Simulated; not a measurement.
# SSr, PBE: a self-consistent calculation at fixed positions

Program: an electronic-structure code (development build), plane waves with its own PAW datasets. The cell is a known structure type with other elements put in, then strained and with its atoms displaced. It was generated, and needn't be a real material.

## Input

Lengths are in Å, energies in eV and positions fractional. Keys for the starting density, mixing and convergence are left out.

```yaml
crystal:
  lattice:
    - [0.03969, 2.989457, 2.953608]
    - [2.95666, 0.03386, 2.959438]
    - [2.981818, 3.020445, 0.008702]
  atoms:
    - { symbol: S, position: [0.49461, 0.517249, 0.532134] }
    - { symbol: Sr, position: [0.954418, 0.960833, 0.986819] }
kpoints:
  mp_grid: { grid: [5, 5, 5], shift: [0.0, 0.5, 0.0] }
magnetization:
  spin_polarized: false
scf:
  occupations: { method: fermi_dirac }
  lower_state_search: "off"
hamiltonian:
  pseudopotentials: { kind: paw }
  xc: pbe
basis:
  ecutwfc: 420
```

## Result

- Free energy: -4450.1478 eV per cell, -2225.0739 eV per atom (its zero depends on the PAW datasets)
- Energy extrapolated to zero smearing: -4450.1478 eV per cell
- Valence electrons: 16
- k-points at the start of the run: 63
- Spin: not polarised

Electrons near each atom are the smooth valence density's integral over a sphere (radii in Å: S 1.32, Sr 1.40). The spheres may overlap, only waves up to 11 Å⁻¹ are summed, and the values aren't ionic charges.

| Atom | Electrons |
|---|---|
| S 1 | 5.45 |
| Sr 2 | 8.15 |

Long-wave Fourier components of the smooth valence density, as the integral over the cell of the density times exp(-iG·r), in electrons:

| h k l | d, Å | Re | Im |
|---|---|---|---|
| 1 1 1 | 3.453 | 1.18 | 4.09 |
| 0 0 1 | 3.439 | 2.08 | 1.13 |
| 0 1 0 | 3.401 | 1.89 | 1.67 |
| 1 0 0 | 3.392 | 1.81 | 1.40 |
| 1 0 1 | 2.987 | 7.02 | 1.19 |
| 1 1 0 | 2.952 | 6.59 | 2.09 |
| 0 1 1 | 2.949 | 6.84 | 0.63 |
| 1 1 2 | 2.122 | 2.94 | 1.23 |
| 2 1 1 | 2.101 | 2.56 | 1.79 |
| 0 1 -1 | 2.099 | 3.51 | 0.51 |
| 1 2 1 | 2.091 | 2.56 | 1.58 |
| 1 0 -1 | 2.081 | 3.38 | 0.73 |
| 1 -1 0 | 2.076 | 3.43 | 0.24 |
| 2 1 2 | 1.810 | 0.64 | 1.67 |

This state isn't known to be the ground state.
